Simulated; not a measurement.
# Cu4Te6Hf2, PBE: a self-consistent calculation at fixed positions

Program: an electronic-structure code (development build), plane waves with its own PAW datasets. The cell matches entry 1540222 of the Crystallography Open Database, at 1.004 times its volume per atom.

## Input

Lengths are in Å, energies in eV and positions fractional. Keys for the starting density, mixing and convergence are left out.

```yaml
crystal:
  lattice:
    - [0.0, 4.058964, 0.0]
    - [10.10636, -2.029482, 0.0]
    - [0.900511, 0.0, -7.168497]
  atoms:
    - { symbol: Cu, position: [0.95292, 0.90584, 0.15249] }
    - { symbol: Cu, position: [0.04708, 0.09416, 0.84751] }
    - { symbol: Te, position: [0.41779, 0.83558, 0.36739] }
    - { symbol: Te, position: [0.58221, 0.16442, 0.63261] }
    - { symbol: Te, position: [0.24833, 0.49666, 0.78522] }
    - { symbol: Te, position: [0.75167, 0.50334, 0.21478] }
    - { symbol: Cu, position: [0.28786, 0.57572, 0.42929] }
    - { symbol: Cu, position: [0.71214, 0.42428, 0.57071] }
    - { symbol: Te, position: [0.91672, 0.83344, 0.82037] }
    - { symbol: Te, position: [0.08328, 0.16656, 0.17963] }
    - { symbol: Hf, position: [0.35375, 0.7075, 0.05456] }
    - { symbol: Hf, position: [0.64625, 0.2925, 0.94544] }
kpoints:
  mp_grid: { grid: [5, 2, 3], shift: [0.0, 0.0, 0.5] }
magnetization:
  spin_polarized: false
scf:
  occupations: { method: fermi_dirac }
  lower_state_search: "off"
hamiltonian:
  pseudopotentials: { kind: paw }
  xc: pbe
basis:
  ecutwfc: 420
```

## Result

- Free energy: -99828.6814 eV per cell, -8319.0568 eV per atom (its zero depends on the PAW datasets)
- Energy extrapolated to zero smearing: -99828.6625 eV per cell
- Valence electrons: 224
- k-points at the start of the run: 16
- Spin: not polarised

Electrons near each atom are the smooth valence density's integral over a sphere (radii in Å: Cu 1.40, Te 1.40, Hf 1.40). The spheres may overlap, only waves up to 11 Å⁻¹ are summed, and the values aren't ionic charges.

| Atom | Electrons |
|---|---|
| Cu 1 | 18.63 |
| Cu 2 | 18.63 |
| Te 3 | 14.25 |
| Te 4 | 14.25 |
| Te 5 | 14.24 |
| Te 6 | 14.24 |
| Cu 7 | 18.59 |
| Cu 8 | 18.59 |
| Te 9 | 14.24 |
| Te 10 | 14.24 |
| Hf 11 | 23.92 |
| Hf 12 | 23.92 |

Long-wave Fourier components of the smooth valence density, as the integral over the cell of the density times exp(-iG·r), in electrons:

| h k l | d, Å | Re | Im |
|---|---|---|---|
| 0 1 0 | 10.027 | -14.8 | 0.00 |
| 0 0 1 | 7.168 | 32.3 | 0.00 |
| 0 1 1 | 6.209 | 58.8 | 0.00 |
| 0 1 -1 | 5.515 | -10.1 | 0.00 |
| 0 2 0 | 5.014 | -4.60 | 0.00 |
| 0 2 1 | 4.372 | -34.2 | 0.00 |
| 1 0 0 | 3.978 | -1.07 | 0.00 |
| 1 -1 0 | 3.978 | -1.07 | 0.00 |
| 0 2 -1 | 3.887 | -37.2 | 0.00 |
| 0 0 2 | 3.584 | 3.53 | 0.00 |
| 0 1 2 | 3.517 | -26.2 | 0.00 |
| 1 0 1 | 3.516 | 9.94 | 0.00 |
| 1 -1 -1 | 3.516 | 9.94 | 0.00 |
| 1 1 0 | 3.470 | 73.7 | 0.00 |

This state isn't known to be the ground state.
